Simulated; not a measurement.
# Yb4Sb2Te4, a composed functional: a self-consistent calculation at fixed positions

Program: an electronic-structure code (development build), plane waves with its own PAW datasets. The cell is a known structure type with other elements put in, then strained and with its atoms displaced. It was generated, and needn't be a real material.

## Input

Lengths are in Å, energies in eV and positions fractional. Keys for the starting density, mixing and convergence are left out.

```yaml
crystal:
  lattice:
    - [7.859328, -0.036801, -0.026125]
    - [-0.036801, 7.946408, -0.00418]
    - [-0.015615, -0.002498, 4.752215]
  atoms:
    - { symbol: Yb, position: [0.164606, 0.662133, 0.491022] }
    - { symbol: Yb, position: [0.312734, 0.171936, 0.511053] }
    - { symbol: Yb, position: [0.823786, 0.343183, 0.511513] }
    - { symbol: Yb, position: [0.672482, 0.842426, 0.522318] }
    - { symbol: Sb, position: [0.006306, 0.989633, 0.008535] }
    - { symbol: Sb, position: [0.493911, 0.487694, 0.976396] }
    - { symbol: Te, position: [0.380472, 0.870046, 0.989283] }
    - { symbol: Te, position: [0.121378, 0.372421, 0.999318] }
    - { symbol: Te, position: [0.62011, 0.104864, 0.027882] }
    - { symbol: Te, position: [0.881647, 0.609832, 0.027054] }
kpoints:
  mp_grid: { grid: [3, 3, 4], shift: [0.5, 0.5, 0.5] }
magnetization:
  spin_polarized: false
scf:
  occupations: { method: fermi_dirac }
  lower_state_search: "off"
hamiltonian:
  pseudopotentials: { kind: paw }
  xc: { exchange: rpw86, correlation: pbe }
basis:
  ecutwfc: 420
```

## Result

- Free energy: -96656.3625 eV per cell, -9665.6363 eV per atom (its zero depends on the PAW datasets)
- Energy extrapolated to zero smearing: -96656.2172 eV per cell
- Valence electrons: 190
- k-points at the start of the run: 18
- Spin: not polarised

Electrons near each atom are the smooth valence density's integral over a sphere (radii in Å: Yb 1.40, Sb 1.40, Te 1.40). The spheres may overlap, only waves up to 11 Å⁻¹ are summed, and the values aren't ionic charges.

| Atom | Electrons |
|---|---|
| Yb 1 | 22.01 |
| Yb 2 | 21.99 |
| Yb 3 | 22.00 |
| Yb 4 | 22.00 |
| Sb 5 | 13.05 |
| Sb 6 | 13.04 |
| Te 7 | 14.24 |
| Te 8 | 14.25 |
| Te 9 | 14.25 |
| Te 10 | 14.25 |

Long-wave Fourier components of the smooth valence density, as its integral over the cell times exp(-iG·r), in electrons:

| h k l | d, Å | Re | Im |
|---|---|---|---|
| 0 1 0 | 7.946 | -1.16 | -0.29 |
| 1 0 0 | 7.859 | 2.38 | -1.33 |
| 1 -1 0 | 5.614 | -21.9 | 0.40 |
| 1 1 0 | 5.562 | -25.4 | 0.72 |
| 0 0 1 | 4.752 | -6.30 | 2.20 |
| 0 1 -1 | 4.080 | 0.73 | 0.79 |
| 1 0 -1 | 4.079 | -2.06 | 3.48 |
| 0 1 1 | 4.077 | 2.02 | 1.01 |
| 1 0 1 | 4.055 | -1.91 | -5.35 |
| 0 2 0 | 3.973 | -8.28 | 5.81 |
| 2 0 0 | 3.929 | -19.5 | -3.77 |
| 1 -1 -1 | 3.634 | 16.0 | -3.41 |
| 1 1 -1 | 3.623 | 11.1 | 0.43 |
| 1 -1 1 | 3.620 | 10.3 | 4.82 |

This state isn't known to be the ground state.
